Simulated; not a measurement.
# La2Si4Co4, a composed functional: a self-consistent calculation at fixed positions

Program: an electronic-structure code (development build), plane waves with its own PAW datasets. The cell is strained, with displaced atoms. It was generated, and needn't be a real material.

## Input

Lengths are in Å, energies in eV and positions fractional. Keys for the starting density, mixing and convergence are left out.

```yaml
crystal:
  lattice:
    - [-2.090995, 2.144769, 4.995876]
    - [3.996187, -0.036081, -0.059681]
    - [-0.072161, 8.355596, 0.060318]
  atoms:
    - { symbol: La, position: [0.015069, 0.008284, 0.006287] }
    - { symbol: La, position: [0.011213, 0.017549, 0.493986] }
    - { symbol: Si, position: [0.764916, 0.369376, 0.314973] }
    - { symbol: Si, position: [0.777772, 0.370888, 0.798021] }
    - { symbol: Si, position: [0.228053, 0.625897, 0.1854] }
    - { symbol: Si, position: [0.237061, 0.61347, 0.691967] }
    - { symbol: Co, position: [0.5074, 0.226167, 0.624422] }
    - { symbol: Co, position: [0.465186, 0.217777, 0.13595] }
    - { symbol: Co, position: [0.489247, 0.739639, 0.884386] }
    - { symbol: Co, position: [0.4864, 0.726503, 0.379888] }
kpoints:
  mp_grid: { grid: [4, 5, 3], shift: [0.5, 0.0, 0.5] }
magnetization:
  spin_polarized: false
scf:
  occupations: { method: fermi_dirac }
  lower_state_search: "off"
hamiltonian:
  pseudopotentials: { kind: paw }
  xc: { exchange: { rpw86: 0.47, slater: 0.53 }, correlation: pbe }
basis:
  ecutwfc: 420
```

## Result

- Free energy: -35142.3605 eV per cell, -3514.2360 eV per atom (its zero depends on the PAW datasets)
- Energy extrapolated to zero smearing: -35142.2236 eV per cell
- Valence electrons: 106
- k-points at the start of the run: 30
- Spin: not polarised

Electrons near each atom are the smooth valence density's integral over a sphere (radii in Å: La 1.40, Si 1.40, Co 1.39). The spheres may overlap, only waves up to 11 Å⁻¹ are summed, and the values aren't ionic charges.

| Atom | Electrons |
|---|---|
| La 1 | 8.29 |
| La 2 | 8.32 |
| Si 3 | 3.63 |
| Si 4 | 3.57 |
| Si 5 | 3.87 |
| Si 6 | 3.70 |
| Co 7 | 16.74 |
| Co 8 | 16.73 |
| Co 9 | 16.70 |
| Co 10 | 16.69 |

Long-wave Fourier components of the smooth valence density, as its integral over the cell times exp(-iG·r), in electrons:

| h k l | d, Å | Re | Im |
|---|---|---|---|
| 0 0 1 | 7.657 | -0.76 | -1.68 |
| 1 0 1 | 5.215 | -2.47 | -2.79 |
| 1 0 0 | 4.949 | -44.1 | -6.15 |
| 1 0 2 | 3.868 | 4.80 | -1.11 |
| 0 0 2 | 3.829 | 6.65 | -0.21 |
| 1 -1 0 | 3.743 | 3.84 | 0.49 |
| 0 1 0 | 3.666 | 7.90 | -0.77 |
| 1 -1 1 | 3.590 | 0.57 | -2.57 |
| 1 0 -1 | 3.558 | 3.63 | -2.99 |
| 0 1 1 | 3.510 | 0.98 | 1.25 |
| 1 -1 -1 | 3.174 | 2.08 | 3.38 |
| 0 1 -1 | 3.135 | 1.49 | 1.81 |
| 1 -1 2 | 2.912 | -37.8 | 6.77 |
| 0 1 2 | 2.862 | -38.0 | -3.50 |

This state isn't known to be the ground state.
